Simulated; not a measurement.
# O2La2Au2, a composed functional: a self-consistent calculation at fixed positions

Program: an electronic-structure code (development build), plane waves with its own PAW datasets. The cell is a known structure type with other elements put in, at an estimated volume. It was generated, and needn't be a real material.

## Input

Lengths are in Å, energies in eV and positions fractional. Keys for the starting density, mixing and convergence are left out.

```yaml
crystal:
  lattice:
    - [3.91178, 0.0, 0.0]
    - [0.0, 3.91178, 0.0]
    - [0.0, 0.0, 6.952603]
  atoms:
    - { symbol: O, position: [0.0, 0.0, 0.0] }
    - { symbol: O, position: [0.5, 0.5, 0.0] }
    - { symbol: La, position: [0.5, 0.0, 0.1622] }
    - { symbol: La, position: [0.0, 0.5, 0.8378] }
    - { symbol: Au, position: [0.5, 0.0, 0.6349] }
    - { symbol: Au, position: [0.0, 0.5, 0.3651] }
kpoints:
  mp_grid: { grid: [5, 5, 3], shift: [0.0, 0.0, 0.0] }
magnetization:
  spin_polarized: false
scf:
  occupations: { method: tetrahedron }
  lower_state_search: "off"
hamiltonian:
  pseudopotentials: { kind: paw }
  xc: { exchange: { rpw86: 0.12, rpbe: 0.88 }, correlation: lyp }
basis:
  ecutwfc: 420
```

## Result

- Free energy: -39981.1348 eV per cell, -6663.5225 eV per atom (its zero depends on the PAW datasets)
- Valence electrons: 72
- k-points at the start of the run: 12
- Spin: not polarised

Electrons near each atom are the smooth valence density's integral over a sphere (radii in Å: O 0.95, La 1.40, Au 1.40). The spheres may overlap, only waves up to 11 Å⁻¹ are summed, and the values aren't ionic charges.

| Atom | Electrons |
|---|---|
| O 1 | 5.85 |
| O 2 | 5.85 |
| La 3 | 8.55 |
| La 4 | 8.55 |
| Au 5 | 17.92 |
| Au 6 | 17.92 |

Long-wave Fourier components of the smooth valence density, as its integral over the cell times exp(-iG·r), in electrons:

| h k l | d, Å | Re | Im |
|---|---|---|---|
| 0 0 1 | 6.953 | -2.07 | 0.00 |
| 0 0 2 | 3.476 | 1.93 | 0.00 |
| 0 1 1 | 3.409 | 0.00 | 11.1 |
| 0 1 -1 | 3.409 | 0.00 | -11.1 |
| 1 0 1 | 3.409 | 0.00 | -11.1 |
| 1 0 -1 | 3.409 | 0.00 | 11.1 |
| 1 1 0 | 2.766 | -20.2 | 0.00 |
| 1 -1 0 | 2.766 | -20.2 | 0.00 |
| 0 1 2 | 2.599 | 0.00 | -25.8 |
| 0 1 -2 | 2.599 | 0.00 | 25.8 |
| 1 0 2 | 2.599 | 0.00 | 25.8 |
| 1 0 -2 | 2.599 | 0.00 | -25.8 |
| 1 1 1 | 2.570 | 18.3 | 0.00 |
| 1 1 -1 | 2.570 | 18.3 | 0.00 |

This state isn't known to be the ground state.
